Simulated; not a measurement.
# IrCs2Br6, r2SCAN: a self-consistent calculation at fixed positions

Program: an electronic-structure code (development build), plane waves with its own PAW datasets. The cell is a known structure type with other elements put in, at an estimated volume. It was generated, and needn't be a real material.

## Input

Lengths are in Å, energies in eV and positions fractional. Keys for the starting density, mixing and convergence are left out.

```yaml
crystal:
  lattice:
    - [7.59007, 0.0, 0.0]
    - [-3.795035, 6.573197, 0.0]
    - [0.0, 0.0, 6.089955]
  atoms:
    - { symbol: Ir, position: [0.0, 0.0, 0.5] }
    - { symbol: Cs, position: [0.6667, 0.3333, 0.19957] }
    - { symbol: Cs, position: [0.3333, 0.6667, 0.80043] }
    - { symbol: Br, position: [0.1497, 0.2995, 0.2862] }
    - { symbol: Br, position: [0.7005, 0.8502, 0.2862] }
    - { symbol: Br, position: [0.1498, 0.8503, 0.2862] }
    - { symbol: Br, position: [0.2995, 0.1497, 0.7138] }
    - { symbol: Br, position: [0.8502, 0.7005, 0.7138] }
    - { symbol: Br, position: [0.8503, 0.1498, 0.7138] }
kpoints:
  mp_grid: { grid: [3, 3, 3], shift: [0.0, 0.0, 0.5] }
magnetization:
  spin_polarized: false
scf:
  occupations: { method: fermi_dirac, width: 0.1274 }
  lower_state_search: "off"
hamiltonian:
  pseudopotentials: { kind: paw }
  xc: r2scan
basis:
  ecutwfc: 500
```

## Result

- Free energy: -40087.2027 eV per cell, -4454.1336 eV per atom (its zero depends on the PAW datasets)
- Energy extrapolated to zero smearing: -40087.0539 eV per cell
- Valence electrons: 77
- k-points at the start of the run: 10
- Spin: not polarised

Electrons near each atom are the smooth valence density's integral over a sphere (radii in Å: Ir 1.40, Cs 1.40, Br 1.40). The spheres may overlap, only waves up to 11 Å⁻¹ are summed, and the values aren't ionic charges.

| Atom | Electrons |
|---|---|
| Ir 1 | 16.40 |
| Cs 2 | 6.67 |
| Cs 3 | 6.67 |
| Br 4 | 6.23 |
| Br 5 | 6.23 |
| Br 6 | 6.23 |
| Br 7 | 6.23 |
| Br 8 | 6.23 |
| Br 9 | 6.23 |

Long-wave Fourier components of the smooth valence density, as its integral over the cell times exp(-iG·r), in electrons:

| h k l | d, Å | Re | Im |
|---|---|---|---|
| 0 1 0 | 6.573 | 18.3 | 0.00 |
| 1 0 0 | 6.573 | 18.3 | 0.00 |
| 1 -1 0 | 6.573 | 18.3 | 0.00 |
| 0 0 1 | 6.090 | -18.3 | 0.00 |
| 0 1 1 | 4.467 | -18.8 | 0.00 |
| 0 1 -1 | 4.467 | -13.8 | 0.00 |
| 1 0 1 | 4.467 | -13.8 | 0.00 |
| 1 0 -1 | 4.467 | -18.8 | 0.00 |
| 1 -1 1 | 4.467 | -18.8 | 0.00 |
| 1 -1 -1 | 4.467 | -13.8 | 0.00 |
| 1 1 0 | 3.795 | 13.1 | -0.01 |
| 2 -1 0 | 3.795 | 13.1 | 0.01 |
| 1 -2 0 | 3.795 | 13.1 | -0.01 |
| 0 2 0 | 3.287 | -2.38 | 0.00 |

This state isn't known to be the ground state.
